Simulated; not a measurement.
# Zn2H2Si2, PBE: a self-consistent calculation at fixed positions

Program: an electronic-structure code (development build), plane waves with its own PAW datasets. The cell is a known structure type with other elements put in, at an estimated volume. It was generated, and needn't be a real material.

## Input

Lengths are in Å, energies in eV and positions fractional. Keys for the starting density, mixing and convergence are left out.

```yaml
crystal:
  lattice:
    - [3.658149, 0.0, 0.0]
    - [-1.829074, 3.168051, 0.0]
    - [0.0, 0.0, 5.908449]
  atoms:
    - { symbol: Zn, position: [0.0, 0.0, 0.5] }
    - { symbol: H, position: [0.6667, 0.3333, 0.2158] }
    - { symbol: H, position: [0.6666, 0.3333, 0.7842] }
    - { symbol: Zn, position: [0.0, 0.0, 0.0] }
    - { symbol: Si, position: [0.3333, 0.6667, 0.297] }
    - { symbol: Si, position: [0.3334, 0.6667, 0.703] }
kpoints:
  mp_grid: { grid: [6, 6, 3], shift: [0.0, 0.0, 0.0] }
magnetization:
  spin_polarized: false
scf:
  occupations: { method: fermi_dirac, width: 0.013 }
  lower_state_search: "off"
hamiltonian:
  pseudopotentials: { kind: paw }
  xc: pbe
basis:
  ecutwfc: 420
```

## Result

- Free energy: -7937.3517 eV per cell, -1322.8919 eV per atom (its zero depends on the PAW datasets)
- Energy extrapolated to zero smearing: -7937.3512 eV per cell
- Valence electrons: 34
- k-points at the start of the run: 34
- Spin: not polarised

Electrons near each atom are the smooth valence density's integral over a sphere (radii in Å: Zn 1.40, H 0.66, Si 1.40). The spheres may overlap, only waves up to 11 Å⁻¹ are summed, and the values aren't ionic charges.

| Atom | Electrons |
|---|---|
| Zn 1 | 11.77 |
| H 2 | 0.55 |
| H 3 | 0.55 |
| Zn 4 | 11.13 |
| Si 5 | 3.43 |
| Si 6 | 3.43 |

Long-wave Fourier components of the smooth valence density, as its integral over the cell times exp(-iG·r), in electrons:

| h k l | d, Å | Re | Im |
|---|---|---|---|
| 0 0 1 | 5.908 | -1.34 | 0.00 |
| 0 1 0 | 3.168 | 15.4 | 0.94 |
| 1 -1 0 | 3.168 | 15.4 | 0.94 |
| 1 0 0 | 3.168 | 15.4 | -0.94 |
| 0 0 2 | 2.954 | 13.9 | 0.00 |
| 0 1 1 | 2.792 | 0.12 | -0.67 |
| 0 1 -1 | 2.792 | 0.12 | -0.67 |
| 1 0 1 | 2.792 | 0.12 | 0.66 |
| 1 0 -1 | 2.792 | 0.12 | 0.67 |
| 1 -1 1 | 2.792 | 0.12 | -0.66 |
| 1 -1 -1 | 2.792 | 0.12 | -0.67 |
| 0 1 2 | 2.161 | 14.0 | 0.53 |
| 0 1 -2 | 2.161 | 14.0 | 0.53 |
| 1 -1 2 | 2.161 | 14.0 | 0.53 |

This state isn't known to be the ground state.
